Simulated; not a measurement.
# F6SiBa, a composed functional: a self-consistent calculation at fixed positions

Program: an electronic-structure code (development build), plane waves with its own PAW datasets. The cell matches entry 1530106 of the Crystallography Open Database, at 1.002 times its volume per atom.

## Input

Lengths are in Å, energies in eV and positions fractional. Keys for the starting density, mixing and convergence are left out.

```yaml
crystal:
  lattice:
    - [3.596361, 2.076364, 2.339541]
    - [-3.596361, 2.076364, 2.339541]
    - [0.0, -4.152719, 2.339541]
  atoms:
    - { symbol: F, position: [0.2515, 0.9227, 0.2515] }
    - { symbol: F, position: [0.2515, 0.2515, 0.9227] }
    - { symbol: F, position: [0.9227, 0.2515, 0.2515] }
    - { symbol: F, position: [0.7485, 0.0773, 0.7485] }
    - { symbol: F, position: [0.0773, 0.7485, 0.7485] }
    - { symbol: F, position: [0.7485, 0.7485, 0.0773] }
    - { symbol: Si, position: [0.0, 0.0, 0.0] }
    - { symbol: Ba, position: [0.5, 0.5, 0.5] }
kpoints:
  mp_grid: { grid: [4, 4, 4], shift: [0.0, 0.0, 0.0] }
magnetization:
  spin_polarized: false
scf:
  occupations: { method: fermi_dirac }
  lower_state_search: "off"
hamiltonian:
  pseudopotentials: { kind: paw }
  xc: { exchange: rpw86, correlation: lda }
basis:
  ecutwfc: 420
```

## Result

- Free energy: -11690.7465 eV per cell, -1461.3433 eV per atom (its zero depends on the PAW datasets)
- Energy extrapolated to zero smearing: -11690.7465 eV per cell
- Valence electrons: 56
- k-points at the start of the run: 13
- Spin: not polarised

Electrons near each atom are the smooth valence density's integral over a sphere (radii in Å: F 0.96, Si 1.40, Ba 1.40). The spheres may overlap, only waves up to 11 Å⁻¹ are summed, and the values aren't ionic charges.

| Atom | Electrons |
|---|---|
| F 1 | 6.83 |
| F 2 | 6.83 |
| F 3 | 6.83 |
| F 4 | 6.83 |
| F 5 | 6.83 |
| F 6 | 6.83 |
| Si 7 | 7.97 |
| Ba 8 | 7.30 |

Long-wave Fourier components of the smooth valence density, as its integral over the cell times exp(-iG·r), in electrons:

| h k l | d, Å | Re | Im |
|---|---|---|---|
| 0 0 1 | 4.659 | 7.07 | 0.00 |
| 0 1 0 | 4.659 | 7.07 | 0.00 |
| 1 0 0 | 4.659 | 7.07 | 0.00 |
| 1 -1 0 | 3.596 | 6.39 | 0.00 |
| 0 1 -1 | 3.596 | 6.39 | 0.00 |
| 1 0 -1 | 3.596 | 6.39 | 0.00 |
| 0 1 1 | 3.058 | 3.49 | 0.00 |
| 1 0 1 | 3.058 | 3.49 | 0.00 |
| 1 1 0 | 3.058 | 3.49 | 0.00 |
| 1 1 -1 | 2.847 | 7.11 | 0.00 |
| 1 -1 1 | 2.847 | 7.11 | 0.00 |
| 1 -1 -1 | 2.847 | 7.11 | 0.00 |
| 1 1 1 | 2.340 | -26.7 | 0.00 |
| 0 0 2 | 2.329 | -11.2 | 0.00 |

This state isn't known to be the ground state.
